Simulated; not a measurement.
# Sc4B4, a composed functional: a self-consistent calculation at fixed positions

Program: an electronic-structure code (development build), plane waves with its own PAW datasets. The cell is disordered. It was generated, and needn't be a real material.

## Input

Lengths are in Å, energies in eV and positions fractional. Keys for the starting density, mixing and convergence are left out.

```yaml
crystal:
  lattice:
    - [5.640336, 0.319033, 0.646736]
    - [-0.291489, 3.994133, 0.245623]
    - [-0.032635, -0.267421, 4.683406]
  atoms:
    - { symbol: Sc, position: [0.42785, 0.941386, 0.372791] }
    - { symbol: Sc, position: [0.883563, 0.850469, 0.522005] }
    - { symbol: Sc, position: [0.369967, 0.437269, 0.790065] }
    - { symbol: Sc, position: [0.810679, 0.432226, 0.000111] }
    - { symbol: B, position: [0.178441, 0.935716, 0.807281] }
    - { symbol: B, position: [0.696812, 0.346774, 0.4767] }
    - { symbol: B, position: [0.129314, 0.15545, 0.13953] }
    - { symbol: B, position: [0.13623, 0.706438, 0.13636] }
kpoints:
  mp_grid: { grid: [3, 5, 4], shift: [0.5, 0.0, 0.0] }
magnetization:
  spin_polarized: false
scf:
  occupations: { method: fermi_dirac }
  lower_state_search: "off"
hamiltonian:
  pseudopotentials: { kind: paw }
  xc: { exchange: { slater: 0.37, rpbe: 0.63 }, correlation: pbe }
basis:
  ecutwfc: 420
```

## Result

- Free energy: -9061.5567 eV per cell, -1132.6946 eV per atom (its zero depends on the PAW datasets)
- Energy extrapolated to zero smearing: -9061.4681 eV per cell
- Valence electrons: 56
- k-points at the start of the run: 31
- Spin: not polarised

Electrons near each atom are the smooth valence density's integral over a sphere (radii in Å: Sc 1.40, B 1.15). The spheres may overlap, only waves up to 11 Å⁻¹ are summed, and the values aren't ionic charges.

| Atom | Electrons |
|---|---|
| Sc 1 | 9.99 |
| Sc 2 | 10.05 |
| Sc 3 | 10.10 |
| Sc 4 | 9.91 |
| B 5 | 3.12 |
| B 6 | 2.88 |
| B 7 | 3.00 |
| B 8 | 3.10 |

Long-wave Fourier components of the smooth valence density, as its integral over the cell times exp(-iG·r), in electrons:

| h k l | d, Å | Re | Im |
|---|---|---|---|
| 1 0 0 | 5.655 | -0.73 | 0.43 |
| 0 0 1 | 4.666 | -2.46 | 1.64 |
| 0 1 0 | 4.012 | -1.17 | 2.26 |
| 1 0 1 | 3.797 | 5.33 | -1.89 |
| 1 0 -1 | 3.429 | 0.94 | -0.66 |
| 1 -1 0 | 3.288 | 0.23 | -7.37 |
| 1 1 0 | 3.257 | 0.69 | -0.41 |
| 0 1 1 | 3.051 | -11.1 | -17.0 |
| 0 1 -1 | 3.033 | -16.6 | -0.07 |
| 2 0 0 | 2.828 | -2.54 | 16.6 |
| 1 -1 1 | 2.760 | -5.60 | 8.85 |
| 1 1 1 | 2.755 | -5.11 | -2.18 |
| 1 -1 -1 | 2.620 | -1.85 | -11.1 |
| 1 1 -1 | 2.594 | 11.4 | -11.7 |

This state isn't known to be the ground state.
